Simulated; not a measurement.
# Ru2B4, a composed functional: a self-consistent calculation at fixed positions

Program: an electronic-structure code (development build), plane waves with its own PAW datasets. The cell is a known structure type with other elements put in, at an estimated volume. It was generated, and needn't be a real material.

## Input

Lengths are in Å, energies in eV and positions fractional. Keys for the starting density, mixing and convergence are left out.

```yaml
crystal:
  lattice:
    - [4.635152, 0.0, 0.0]
    - [0.0, 2.842048, 0.0]
    - [0.0, 0.0, 4.033492]
  atoms:
    - { symbol: Ru, position: [0.0, 0.0, 0.1535] }
    - { symbol: Ru, position: [0.5, 0.5, 0.8465] }
    - { symbol: B, position: [0.808, 0.0, 0.632] }
    - { symbol: B, position: [0.192, 0.0, 0.632] }
    - { symbol: B, position: [0.308, 0.5, 0.368] }
    - { symbol: B, position: [0.692, 0.5, 0.368] }
kpoints:
  mp_grid: { grid: [4, 6, 5], shift: [0.0, 0.5, 0.5] }
magnetization:
  spin_polarized: false
scf:
  occupations: { method: fermi_dirac }
  lower_state_search: "off"
hamiltonian:
  pseudopotentials: { kind: paw }
  xc:
    exchange: { pbe: { weight: 1.0, kappa: 1.027, mu: 0.216 } }
    correlation: lyp
basis:
  ecutwfc: 420
```

## Result

- Free energy: -12378.2577 eV per cell, -2063.0430 eV per atom (its zero depends on the PAW datasets)
- Energy extrapolated to zero smearing: -12378.2295 eV per cell
- Valence electrons: 44
- k-points at the start of the run: 27
- Spin: not polarised

Electrons near each atom are the smooth valence density's integral over a sphere (radii in Å: Ru 1.40, B 1.15). The spheres may overlap, only waves up to 11 Å⁻¹ are summed, and the values aren't ionic charges.

| Atom | Electrons |
|---|---|
| Ru 1 | 15.79 |
| Ru 2 | 15.79 |
| B 3 | 3.41 |
| B 4 | 3.41 |
| B 5 | 3.41 |
| B 6 | 3.41 |

Long-wave Fourier components of the smooth valence density, as its integral over the cell times exp(-iG·r), in electrons:

| h k l | d, Å | Re | Im |
|---|---|---|---|
| 0 0 1 | 4.034 | 8.26 | 0.00 |
| 1 0 1 | 3.043 | 0.00 | -14.6 |
| 1 0 -1 | 3.043 | 0.00 | 14.6 |
| 1 1 0 | 2.423 | 16.7 | 0.00 |
| 1 -1 0 | 2.423 | 16.7 | 0.00 |
| 0 1 1 | 2.323 | 0.00 | -9.41 |
| 0 1 -1 | 2.323 | 0.00 | 9.41 |
| 2 0 0 | 2.318 | 11.9 | 0.00 |
| 1 1 1 | 2.077 | 6.28 | 0.00 |
| 1 1 -1 | 2.077 | 6.28 | 0.00 |
| 1 -1 1 | 2.077 | 6.28 | 0.00 |
| 1 -1 -1 | 2.077 | 6.28 | 0.00 |
| 0 0 2 | 2.017 | -4.52 | 0.00 |
| 2 0 1 | 2.010 | 7.66 | 0.00 |

This state isn't known to be the ground state.
